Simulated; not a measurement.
# KCoS2O8, PBE: a self-consistent calculation at fixed positions

Program: an electronic-structure code (development build), plane waves with its own PAW datasets. The cell is a known structure type with other elements put in, at an estimated volume. It was generated, and needn't be a real material.

## Input

Lengths are in Å, energies in eV and positions fractional. Keys for the starting density, mixing and convergence are left out.

```yaml
crystal:
  lattice:
    - [4.631161, 0.0, 0.0]
    - [-2.31558, 4.010707, 0.0]
    - [0.0, 0.0, 7.833413]
  atoms:
    - { symbol: K, position: [0.0, 0.0, 0.0] }
    - { symbol: Co, position: [0.0, 0.0, 0.5] }
    - { symbol: S, position: [0.3333, 0.6667, 0.222] }
    - { symbol: S, position: [0.6667, 0.3333, 0.778] }
    - { symbol: O, position: [0.3333, 0.6667, 0.016] }
    - { symbol: O, position: [0.6667, 0.3333, 0.984] }
    - { symbol: O, position: [0.328, 0.344, 0.317] }
    - { symbol: O, position: [0.656, 0.984, 0.317] }
    - { symbol: O, position: [0.016, 0.672, 0.317] }
    - { symbol: O, position: [0.344, 0.328, 0.683] }
    - { symbol: O, position: [0.984, 0.656, 0.683] }
    - { symbol: O, position: [0.672, 0.016, 0.683] }
kpoints:
  mp_grid: { grid: [5, 5, 3], shift: [0.0, 0.0, 0.5] }
magnetization:
  spin_polarized: false
scf:
  occupations: { method: fermi_dirac }
  lower_state_search: "off"
hamiltonian:
  pseudopotentials: { kind: paw }
  xc: pbe
basis:
  ecutwfc: 420
```

## Result

- Free energy: -12997.1908 eV per cell, -1083.0992 eV per atom (its zero depends on the PAW datasets)
- Energy extrapolated to zero smearing: -12997.1218 eV per cell
- Valence electrons: 86
- k-points at the start of the run: 24
- Spin: not polarised

Electrons near each atom are the smooth valence density's integral over a sphere (radii in Å: K 1.40, Co 1.39, S 1.32, O 0.95). The spheres may overlap, only waves up to 11 Å⁻¹ are summed, and the values aren't ionic charges.

| Atom | Electrons |
|---|---|
| K 1 | 7.94 |
| Co 2 | 16.24 |
| S 3 | 7.41 |
| S 4 | 7.41 |
| O 5 | 5.67 |
| O 6 | 5.67 |
| O 7 | 5.64 |
| O 8 | 5.64 |
| O 9 | 5.64 |
| O 10 | 5.64 |
| O 11 | 5.64 |
| O 12 | 5.64 |

Long-wave Fourier components of the smooth valence density, as its integral over the cell times exp(-iG·r), in electrons:

| h k l | d, Å | Re | Im |
|---|---|---|---|
| 0 0 1 | 7.833 | -8.85 | 0.00 |
| 1 0 0 | 4.011 | 11.4 | 0.00 |
| 0 1 0 | 4.011 | 11.4 | 0.00 |
| 1 -1 0 | 4.011 | 11.4 | 0.00 |
| 0 0 2 | 3.917 | 3.66 | 0.00 |
| 1 0 1 | 3.570 | -19.8 | 0.00 |
| 1 0 -1 | 3.570 | -5.57 | 0.00 |
| 0 1 1 | 3.570 | -5.57 | 0.00 |
| 0 1 -1 | 3.570 | -19.8 | 0.00 |
| 1 -1 1 | 3.570 | -5.58 | 0.00 |
| 1 -1 -1 | 3.570 | -19.8 | 0.00 |
| 1 0 2 | 2.802 | 12.8 | 0.00 |
| 1 0 -2 | 2.802 | 16.2 | 0.00 |
| 0 1 2 | 2.802 | 16.2 | 0.00 |

This state isn't known to be the ground state.
